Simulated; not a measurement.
# Ni2As2Hf, PBE: a self-consistent calculation at fixed positions

Program: an electronic-structure code (development build), plane waves with its own PAW datasets. The cell is a known structure type with other elements put in, then strained and with its atoms displaced. It was generated, and needn't be a real material.

## Input

Lengths are in Å, energies in eV and positions fractional. Keys for the starting density, mixing and convergence are left out.

```yaml
crystal:
  lattice:
    - [-0.019197, 3.798425, -0.024549]
    - [3.902876, -0.019197, -0.098846]
    - [2.06936, 1.921285, -5.095263]
  atoms:
    - { symbol: Ni, position: [0.753457, 0.236287, 0.487563] }
    - { symbol: Ni, position: [0.231268, 0.745133, 0.515959] }
    - { symbol: As, position: [0.365466, 0.373016, 0.257558] }
    - { symbol: As, position: [0.637175, 0.643732, 0.716248] }
    - { symbol: Hf, position: [0.9919, 0.000614, 0.991806] }
kpoints:
  mp_grid: { grid: [5, 5, 4], shift: [0.5, 0.5, 0.0] }
magnetization:
  spin_polarized: false
scf:
  occupations: { method: gaussian, width: 0.0572 }
  lower_state_search: "off"
hamiltonian:
  pseudopotentials: { kind: paw }
  xc: pbe
basis:
  ecutwfc: 420
```

## Result

- Free energy: -37114.3483 eV per cell, -7422.8697 eV per atom (its zero depends on the PAW datasets)
- Energy extrapolated to zero smearing: -37114.3451 eV per cell
- Valence electrons: 92
- k-points at the start of the run: 51
- Spin: not polarised

Electrons near each atom are the smooth valence density's integral over a sphere (radii in Å: Ni 1.38, As 1.40, Hf 1.40). The spheres may overlap, only waves up to 11 Å⁻¹ are summed, and the values aren't ionic charges.

| Atom | Electrons |
|---|---|
| Ni 1 | 18.38 |
| Ni 2 | 18.40 |
| As 3 | 14.58 |
| As 4 | 14.85 |
| Hf 5 | 23.78 |

Long-wave Fourier components of the smooth valence density, as its integral over the cell times exp(-iG·r), in electrons:

| h k l | d, Å | Re | Im |
|---|---|---|---|
| 0 0 1 | 5.028 | -13.5 | 1.23 |
| 0 1 1 | 3.699 | 1.09 | 0.33 |
| 0 1 0 | 3.575 | 5.32 | 0.74 |
| 1 0 1 | 3.569 | 4.93 | 0.90 |
| 1 0 0 | 3.538 | 6.53 | 1.19 |
| 1 -1 0 | 2.735 | 9.07 | 2.01 |
| 1 1 1 | 2.707 | 8.90 | -0.49 |
| 0 1 2 | 2.608 | 35.8 | 3.44 |
| 1 0 2 | 2.530 | 26.9 | 4.57 |
| 0 0 2 | 2.514 | 22.6 | -1.81 |
| 1 0 -1 | 2.497 | 25.7 | -1.57 |
| 0 1 -1 | 2.481 | 30.8 | -2.68 |
| 1 -1 -1 | 2.429 | 36.3 | 0.15 |
| 1 1 2 | 2.429 | 36.3 | 4.01 |

This state isn't known to be the ground state.
